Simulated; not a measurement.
# F6CoTi, PBE with spin-orbit coupling: a self-consistent calculation at fixed positions

Program: an electronic-structure code (development build), plane waves with its own PAW datasets. The cell is a known structure type with other elements put in, at an estimated volume. It was generated, and needn't be a real material.

## Input

Lengths are in Å, energies in eV and positions fractional. Keys for the starting density, mixing and convergence are left out.

```yaml
crystal:
  lattice:
    - [5.055076, 0.0, 0.0]
    - [-2.527538, 4.377826, 0.0]
    - [0.0, -2.918547, 4.505362]
  atoms:
    - { symbol: F, position: [0.421, 0.23, 0.249] }
    - { symbol: F, position: [0.019, 0.44, 0.249] }
    - { symbol: F, position: [0.809, 0.828, 0.249] }
    - { symbol: F, position: [0.579, 0.77, 0.751] }
    - { symbol: F, position: [0.981, 0.56, 0.751] }
    - { symbol: F, position: [0.191, 0.172, 0.751] }
    - { symbol: Co, position: [0.5, 0.0, 0.5], spin: 3, spin_axis: [1.0, 0.0, 0.0] }
    - { symbol: Ti, position: [0.0, 0.0, 0.0], spin: 1, spin_axis: [1.0, 0.0, 0.0] }
kpoints:
  mp_grid: { grid: [4, 5, 4], shift: [0.5, 0.5, 0.0] }
magnetization:
  noncollinear: true
  spin_orbit: true
scf:
  occupations: { method: fermi_dirac }
hamiltonian:
  pseudopotentials: { kind: paw_fr }
  xc: pbe
basis:
  ecutwfc: 420
```

## Result

- Free energy: -12480.1035 eV per cell, -1560.0129 eV per atom (its zero depends on the PAW datasets)
- Energy extrapolated to zero smearing: -12480.0980 eV per cell
- Valence electrons: 71
- k-points at the start of the run: 40
- Spin: spinor wavefunctions
- Total spin moment of the cell: about (3.0, 0.0, 0.0) μB

Electrons near each atom are the smooth valence density's integral over a sphere (radii in Å: F 0.96, Co 1.39, Ti 1.40). The spheres may overlap, only waves up to 11 Å⁻¹ are summed, and the values aren't ionic charges. The spin moments are the program's own, under a smooth weight round each atom that overlaps its neighbours', so an atom can show some of a neighbour's spin and they needn't add up to the total.

| Atom | Electrons | Spin moment (x, y, z), μB |
|---|---|---|
| F 1 | 6.68 | 0.06, 0.00, 0.00 |
| F 2 | 6.68 | 0.06, 0.00, 0.00 |
| F 3 | 6.68 | 0.06, 0.00, 0.00 |
| F 4 | 6.68 | 0.06, 0.00, 0.00 |
| F 5 | 6.68 | 0.06, 0.00, 0.00 |
| F 6 | 6.68 | 0.06, 0.00, 0.00 |
| Co 7 | 15.53 | 2.62, 0.00, 0.00 |
| Ti 8 | 11.78 | 0.02, 0.00, 0.00 |

Long-wave Fourier components of the smooth valence density, as its integral over the cell times exp(-iG·r), in electrons:

| h k l | d, Å | Re | Im |
|---|---|---|---|
| 0 0 1 | 4.505 | -5.07 | 0.00 |
| 1 0 0 | 4.165 | 0.63 | 0.00 |
| 1 -1 0 | 4.165 | 0.63 | 0.00 |
| 0 1 -1 | 4.165 | 0.63 | 0.00 |
| 0 1 0 | 3.674 | 17.4 | 0.00 |
| 1 0 -1 | 3.674 | 17.4 | 0.00 |
| 1 -1 1 | 3.674 | 17.4 | 0.00 |
| 1 0 1 | 2.675 | 21.6 | 0.00 |
| 1 -1 -1 | 2.675 | 21.6 | 0.00 |
| 0 1 -2 | 2.675 | 21.6 | 0.00 |
| 1 1 -1 | 2.527 | 4.37 | 0.00 |
| 1 -2 1 | 2.527 | 4.37 | 0.00 |
| 2 -1 0 | 2.527 | 4.37 | 0.00 |
| 0 1 1 | 2.300 | -9.53 | 0.00 |

This state isn't known to be the ground state.
